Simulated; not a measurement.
# Ga3Mg3Tm3, PBE: a self-consistent calculation at fixed positions

Program: an electronic-structure code (development build), plane waves with its own PAW datasets. The cell is a known structure type with other elements put in, then strained and with its atoms displaced. It was generated, and needn't be a real material.

## Input

Lengths are in Å, energies in eV and positions fractional. Keys for the starting density, mixing and convergence are left out.

```yaml
crystal:
  lattice:
    - [3.592154, 6.21223, 0.223381]
    - [-3.586512, 6.208973, 0.023481]
    - [0.120784, 0.086118, 4.410472]
  atoms:
    - { symbol: Ga, position: [0.995857, 0.975607, 0.992015] }
    - { symbol: Ga, position: [0.323243, 0.326982, 0.479746] }
    - { symbol: Ga, position: [0.637204, 0.688205, 0.519644] }
    - { symbol: Mg, position: [0.761621, 0.247739, 0.492541] }
    - { symbol: Mg, position: [0.215075, 0.017421, 0.496006] }
    - { symbol: Mg, position: [0.027814, 0.754853, 0.452026] }
    - { symbol: Tm, position: [0.427166, 0.581464, 0.998744] }
    - { symbol: Tm, position: [0.572048, 0.002959, 0.026021] }
    - { symbol: Tm, position: [0.032605, 0.424705, 0.97142] }
kpoints:
  mp_grid: { grid: [3, 3, 4], shift: [0.5, 0.0, 0.5] }
magnetization:
  spin_polarized: false
scf:
  occupations: { method: fermi_dirac }
  lower_state_search: "off"
hamiltonian:
  pseudopotentials: { kind: paw }
  xc: pbe
basis:
  ecutwfc: 420
```

## Result

- Free energy: -55857.5173 eV per cell, -6206.3908 eV per atom (its zero depends on the PAW datasets)
- Energy extrapolated to zero smearing: -55856.9229 eV per cell
- Valence electrons: 138
- k-points at the start of the run: 18
- Spin: not polarised

Electrons near each atom are the smooth valence density's integral over a sphere (radii in Å: Ga 1.40, Mg 1.40, Tm 1.40). The spheres may overlap, only waves up to 11 Å⁻¹ are summed, and the values aren't ionic charges.

| Atom | Electrons |
|---|---|
| Ga 1 | 12.16 |
| Ga 2 | 12.20 |
| Ga 3 | 12.06 |
| Mg 4 | 8.98 |
| Mg 5 | 9.09 |
| Mg 6 | 9.15 |
| Tm 7 | 20.92 |
| Tm 8 | 20.90 |
| Tm 9 | 20.88 |

Long-wave Fourier components of the smooth valence density, as its integral over the cell times exp(-iG·r), in electrons:

| h k l | d, Å | Re | Im |
|---|---|---|---|
| 0 1 0 | 6.211 | -4.68 | 1.62 |
| 1 0 0 | 6.207 | -6.53 | -7.00 |
| 1 1 0 | 6.207 | -6.58 | 3.29 |
| 0 0 1 | 4.403 | 20.8 | -2.11 |
| 1 0 1 | 3.711 | -3.23 | 2.54 |
| 1 1 1 | 3.660 | 2.08 | 5.33 |
| 0 1 -1 | 3.640 | -3.73 | 8.12 |
| 1 -1 0 | 3.585 | 3.85 | 20.3 |
| 1 2 0 | 3.585 | 4.53 | 19.4 |
| 2 1 0 | 3.583 | 3.30 | -3.38 |
| 0 1 1 | 3.545 | -2.04 | -2.62 |
| 1 1 -1 | 3.526 | -10.3 | 6.25 |
| 1 0 -1 | 3.482 | -2.41 | -4.20 |
| 0 2 0 | 3.106 | 23.4 | 1.36 |

This state isn't known to be the ground state.
